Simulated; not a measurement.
# Ho2Si4Co2, a composed functional +U: a self-consistent calculation at fixed positions

Program: an electronic-structure code (development build), plane waves with its own PAW datasets. The cell matches entry 1541019 of the Crystallography Open Database, at 1.017 times its volume per atom.

## Input

Lengths are in Å, energies in eV and positions fractional. Keys for the starting density, mixing and convergence are left out.

```yaml
crystal:
  lattice:
    - [1.97707043, 8.07119395, 0.0]
    - [1.97707043, -8.07119395, 0.0]
    - [0.0, 0.0, -3.91592689]
  atoms:
    - { symbol: Ho, position: [0.108, 0.892, 0.75] }
    - { symbol: Ho, position: [0.892, 0.108, 0.25] }
    - { symbol: Si, position: [0.2534, 0.7466, 0.25] }
    - { symbol: Si, position: [0.7466, 0.2534, 0.75] }
    - { symbol: Si, position: [0.4581, 0.5419, 0.75] }
    - { symbol: Si, position: [0.5419, 0.4581, 0.25] }
    - { symbol: Co, position: [0.6801, 0.3199, 0.25] }
    - { symbol: Co, position: [0.3199, 0.6801, 0.75] }
kpoints:
  mp_grid: { grid: [5, 5, 5], shift: [0.0, 0.0, 0.5] }
magnetization:
  spin_polarized: false
scf:
  occupations: { method: fermi_dirac }
hamiltonian:
  pseudopotentials: { kind: paw }
  xc: { exchange: { rpw86: 0.37, pbe: 0.63 }, correlation: lyp }
  hubbard:
    projectors: all-electron-ortho-atomic
    sites:
      - { species: Co, l: d, u: 7.21, j: 0.89 }
      - { species: Ho, l: f, u: 3.2, j: 0.6 }
basis:
  ecutwfc: 420
```

## Result

- Free energy: -35492.4745 eV per cell, -4436.5593 eV per atom (its zero depends on the PAW datasets)
- Energy extrapolated to zero smearing: -35492.3010 eV per cell
- Valence electrons: 92
- k-points at the start of the run: 27
- Spin: not polarised

Electrons near each atom are the smooth valence density's integral over a sphere (radii in Å: Ho 1.40, Si 1.40, Co 1.39). The spheres may overlap, only waves up to 11 Å⁻¹ are summed, and the values aren't ionic charges.

| Atom | Electrons |
|---|---|
| Ho 1 | 19.03 |
| Ho 2 | 19.03 |
| Si 3 | 3.88 |
| Si 4 | 3.88 |
| Si 5 | 3.69 |
| Si 6 | 3.69 |
| Co 7 | 17.55 |
| Co 8 | 17.55 |

Eigenvalues of the Hubbard occupation matrices (for one spin):

- Ho 1 4f: 0.06 0.27 0.98 0.98 0.99 1.00 1.00
- Ho 2 4f: 0.06 0.27 0.98 0.98 0.99 1.00 1.00
- Co 7 3d: 0.74 0.77 0.86 0.87 0.89
- Co 8 3d: 0.74 0.77 0.86 0.87 0.89

Long-wave Fourier components of the smooth valence density, as its integral over the cell times exp(-iG·r), in electrons:

| h k l | d, Å | Re | Im |
|---|---|---|---|
| 1 -1 0 | 8.071 | -13.4 | 0.00 |
| 2 -2 0 | 4.036 | -28.6 | 0.00 |
| 0 1 0 | 3.841 | 8.60 | 0.00 |
| 1 0 0 | 3.841 | 8.60 | 0.00 |
| 1 -1 1 | 3.523 | 6.52 | 0.00 |
| 1 -1 -1 | 3.523 | -6.52 | 0.00 |
| 1 -2 0 | 3.186 | 11.2 | 0.00 |
| 2 -1 0 | 3.186 | 11.2 | 0.00 |
| 2 -2 1 | 2.810 | 33.2 | 0.00 |
| 2 -2 -1 | 2.810 | -33.2 | 0.00 |
| 0 1 1 | 2.742 | -36.7 | 0.00 |
| 0 1 -1 | 2.742 | 36.7 | 0.00 |
| 1 0 1 | 2.742 | 36.7 | 0.00 |
| 1 0 -1 | 2.742 | -36.7 | 0.00 |

This state isn't known to be the ground state.
